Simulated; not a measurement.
# F6ZrPb, r2SCAN: a self-consistent calculation at fixed positions

Program: an electronic-structure code (development build), plane waves with its own PAW datasets. The cell is a known structure type with other elements put in, then strained and with its atoms displaced. It was generated, and needn't be a real material.

## Input

Lengths are in Å, energies in eV and positions fractional. Keys for the starting density, mixing and convergence are left out.

```yaml
crystal:
  lattice:
    - [4.661737, 0.001726, 0.008593]
    - [-0.552677, 4.771308, -0.027576]
    - [-0.546169, -0.670556, 4.630947]
  atoms:
    - { symbol: F, position: [0.264547, 0.322759, 0.797589] }
    - { symbol: F, position: [0.850865, 0.225605, 0.308644] }
    - { symbol: F, position: [0.275488, 0.841506, 0.329446] }
    - { symbol: F, position: [0.73112, 0.755397, 0.151512] }
    - { symbol: F, position: [0.741718, 0.145646, 0.713411] }
    - { symbol: F, position: [0.117632, 0.69692, 0.713938] }
    - { symbol: Zr, position: [0.477026, 0.521383, 0.501362] }
    - { symbol: Pb, position: [0.017423, 0.05081, 0.021317] }
kpoints:
  mp_grid: { grid: [4, 4, 4], shift: [0.5, 0.0, 0.5] }
magnetization:
  spin_polarized: false
scf:
  occupations: { method: fermi_dirac }
  lower_state_search: "off"
hamiltonian:
  pseudopotentials: { kind: paw }
  xc: r2scan
basis:
  ecutwfc: 500
```

## Result

- Free energy: -20974.2478 eV per cell, -2621.7810 eV per atom (its zero depends on the PAW datasets)
- Energy extrapolated to zero smearing: -20974.2449 eV per cell
- Valence electrons: 68
- k-points at the start of the run: 32
- Spin: not polarised

Electrons near each atom are the smooth valence density's integral over a sphere (radii in Å: F 0.96, Zr 1.40, Pb 1.40). The spheres may overlap, only waves up to 11 Å⁻¹ are summed, and the values aren't ionic charges.

| Atom | Electrons |
|---|---|
| F 1 | 6.80 |
| F 2 | 6.91 |
| F 3 | 6.77 |
| F 4 | 6.77 |
| F 5 | 6.80 |
| F 6 | 6.76 |
| Zr 7 | 9.65 |
| Pb 8 | 12.80 |

Long-wave Fourier components of the smooth valence density, as its integral over the cell times exp(-iG·r), in electrons:

| h k l | d, Å | Re | Im |
|---|---|---|---|
| 0 1 0 | 4.718 | 5.28 | -1.52 |
| 0 0 1 | 4.628 | -0.68 | 0.38 |
| 1 0 0 | 4.591 | 7.83 | -1.58 |
| 0 1 -1 | 3.581 | 4.37 | 3.64 |
| 1 -1 0 | 3.532 | 6.56 | 8.95 |
| 1 0 -1 | 3.497 | 4.96 | 1.93 |
| 1 1 0 | 3.093 | 18.0 | 1.74 |
| 0 1 1 | 3.083 | 17.4 | -7.30 |
| 1 0 1 | 3.064 | 18.3 | 2.60 |
| 1 1 -1 | 2.826 | 8.49 | 0.81 |
| 1 -1 1 | 2.821 | 12.1 | -1.08 |
| 1 -1 -1 | 2.794 | 11.6 | 1.97 |
| 1 1 1 | 2.375 | -22.6 | -3.55 |
| 0 2 0 | 2.359 | -10.3 | -5.07 |

This state isn't known to be the ground state.
